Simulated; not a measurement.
# Pd2Ga4Tm2, r2SCAN: a self-consistent calculation at fixed positions

Program: an electronic-structure code (development build), plane waves with its own PAW datasets. The cell is strained, with displaced atoms. It was generated, and needn't be a real material.

## Input

Lengths are in Å, energies in eV and positions fractional. Keys for the starting density, mixing and convergence are left out.

```yaml
crystal:
  lattice:
    - [4.349543, 0.004873, -0.001168]
    - [2.169187, -5.01603, 0.054255]
    - [0.001763, 0.072254, -6.680581]
  atoms:
    - { symbol: Pd, position: [0.799776, 0.362153, 0.781014] }
    - { symbol: Pd, position: [0.182114, 0.595677, 0.204941] }
    - { symbol: Ga, position: [0.362027, 0.302704, 0.941421] }
    - { symbol: Ga, position: [0.66301, 0.728062, 0.423386] }
    - { symbol: Ga, position: [0.659998, 0.737726, 0.044708] }
    - { symbol: Ga, position: [0.399838, 0.261746, 0.598452] }
    - { symbol: Tm, position: [0.0725, 0.835182, 0.771476] }
    - { symbol: Tm, position: [0.868679, 0.2154, 0.232788] }
kpoints:
  mp_grid: { grid: [5, 4, 3], shift: [0.0, 0.5, 0.0] }
magnetization:
  spin_polarized: false
scf:
  occupations: { method: fermi_dirac }
  lower_state_search: standard
hamiltonian:
  pseudopotentials: { kind: paw }
  xc: r2scan
basis:
  ecutwfc: 500
```

## Result

- Free energy: -54980.5461 eV per cell, -6872.5683 eV per atom (its zero depends on the PAW datasets)
- Energy extrapolated to zero smearing: -54980.2144 eV per cell
- Valence electrons: 134
- k-points at the start of the run: 30
- Spin: not polarised

Electrons near each atom are the smooth valence density's integral over a sphere (radii in Å: Pd 1.40, Ga 1.40, Tm 1.40). The spheres may overlap, only waves up to 11 Å⁻¹ are summed, and the values aren't ionic charges.

| Atom | Electrons |
|---|---|
| Pd 1 | 17.72 |
| Pd 2 | 17.64 |
| Ga 3 | 12.73 |
| Ga 4 | 12.07 |
| Ga 5 | 12.40 |
| Ga 6 | 12.25 |
| Tm 7 | 20.97 |
| Tm 8 | 20.91 |

Long-wave Fourier components of the smooth valence density, as its integral over the cell times exp(-iG·r), in electrons:

| h k l | d, Å | Re | Im |
|---|---|---|---|
| 0 0 1 | 6.679 | 15.2 | 2.66 |
| 0 1 0 | 5.018 | -15.2 | -4.80 |
| 0 1 -1 | 4.054 | -7.63 | -6.32 |
| 1 0 0 | 3.994 | 12.5 | 9.57 |
| 1 1 0 | 3.988 | 13.3 | 7.68 |
| 0 1 1 | 3.970 | -3.11 | 7.17 |
| 1 0 1 | 3.442 | 14.2 | -2.92 |
| 1 1 -1 | 3.436 | 11.3 | -2.20 |
| 1 0 -1 | 3.414 | -3.08 | -1.67 |
| 1 1 1 | 3.412 | -2.92 | 7.57 |
| 0 0 2 | 3.340 | -30.8 | -0.97 |
| 0 1 -2 | 2.808 | 5.38 | 6.15 |
| 0 1 2 | 2.753 | -5.27 | 9.26 |
| 1 -1 0 | 2.654 | 2.75 | -3.35 |

This state isn't known to be the ground state.
